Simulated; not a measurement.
# O8Al4Ca2, r2SCAN: a self-consistent calculation at fixed positions

Program: an electronic-structure code (development build), plane waves with its own PAW datasets. The cell matches entry 1528679 of the Crystallography Open Database, at 0.998 times its volume per atom.

## Input

Lengths are in Å, energies in eV and positions fractional. Keys for the starting density, mixing and convergence are left out.

```yaml
crystal:
  lattice:
    - [5.551797, 0.0, 0.0]
    - [0.0, 3.759853, 0.0]
    - [-1.388789, 0.0, 6.912536]
  atoms:
    - { symbol: O, position: [0.6377, 0.25, 0.0746] }
    - { symbol: O, position: [0.3623, 0.75, 0.9254] }
    - { symbol: O, position: [0.1361, 0.25, 0.0713] }
    - { symbol: O, position: [0.8639, 0.75, 0.9287] }
    - { symbol: Al, position: [0.3434, 0.25, 0.8882] }
    - { symbol: Al, position: [0.6566, 0.75, 0.1118] }
    - { symbol: Ca, position: [0.7309, 0.25, 0.4273] }
    - { symbol: Ca, position: [0.2691, 0.75, 0.5727] }
    - { symbol: O, position: [0.5472, 0.25, 0.6968] }
    - { symbol: O, position: [0.4528, 0.75, 0.3032] }
    - { symbol: O, position: [0.0612, 0.25, 0.6934] }
    - { symbol: O, position: [0.9388, 0.75, 0.3066] }
    - { symbol: Al, position: [0.8454, 0.25, 0.871] }
    - { symbol: Al, position: [0.1546, 0.75, 0.129] }
kpoints:
  mp_grid: { grid: [4, 5, 3], shift: [0.0, 0.5, 0.0] }
magnetization:
  spin_polarized: false
scf:
  occupations: { method: fermi_dirac }
  lower_state_search: "off"
hamiltonian:
  pseudopotentials: { kind: paw }
  xc: r2scan
basis:
  ecutwfc: 500
```

## Result

- Free energy: -10379.3928 eV per cell, -741.3852 eV per atom (its zero depends on the PAW datasets)
- Energy extrapolated to zero smearing: -10379.3928 eV per cell
- Valence electrons: 80
- k-points at the start of the run: 21
- Spin: not polarised

Electrons near each atom are the smooth valence density's integral over a sphere (radii in Å: O 0.95, Al 1.40, Ca 1.40). The spheres may overlap, only waves up to 11 Å⁻¹ are summed, and the values aren't ionic charges.

| Atom | Electrons |
|---|---|
| O 1 | 5.97 |
| O 2 | 5.97 |
| O 3 | 5.95 |
| O 4 | 5.95 |
| Al 5 | 4.15 |
| Al 6 | 4.15 |
| Ca 7 | 8.60 |
| Ca 8 | 8.60 |
| O 9 | 5.84 |
| O 10 | 5.84 |
| O 11 | 5.84 |
| O 12 | 5.84 |
| Al 13 | 3.80 |
| Al 14 | 3.80 |

Long-wave Fourier components of the smooth valence density, as the integral over the cell of the density times exp(-iG·r), in electrons:

| h k l | d, Å | Re | Im |
|---|---|---|---|
| 0 0 1 | 6.912 | 3.53 | 0.00 |
| 1 0 0 | 5.443 | -2.11 | 0.00 |
| 1 0 -1 | 4.756 | -5.88 | 0.00 |
| 1 0 1 | 3.918 | 8.30 | 0.00 |
| 0 0 2 | 3.456 | 4.43 | 0.00 |
| 0 1 1 | 3.303 | 6.10 | 0.00 |
| 0 1 -1 | 3.303 | -6.10 | 0.00 |
| 1 0 -2 | 3.219 | 9.53 | 0.00 |
| 1 1 0 | 3.094 | 10.8 | 0.00 |
| 1 -1 0 | 3.094 | -10.8 | 0.00 |
| 1 1 -1 | 2.950 | -10.2 | 0.00 |
| 1 -1 -1 | 2.950 | 10.2 | 0.00 |
| 2 0 -1 | 2.722 | 0.97 | 0.00 |
| 2 0 0 | 2.721 | 0.39 | 0.00 |

This state isn't known to be the ground state.
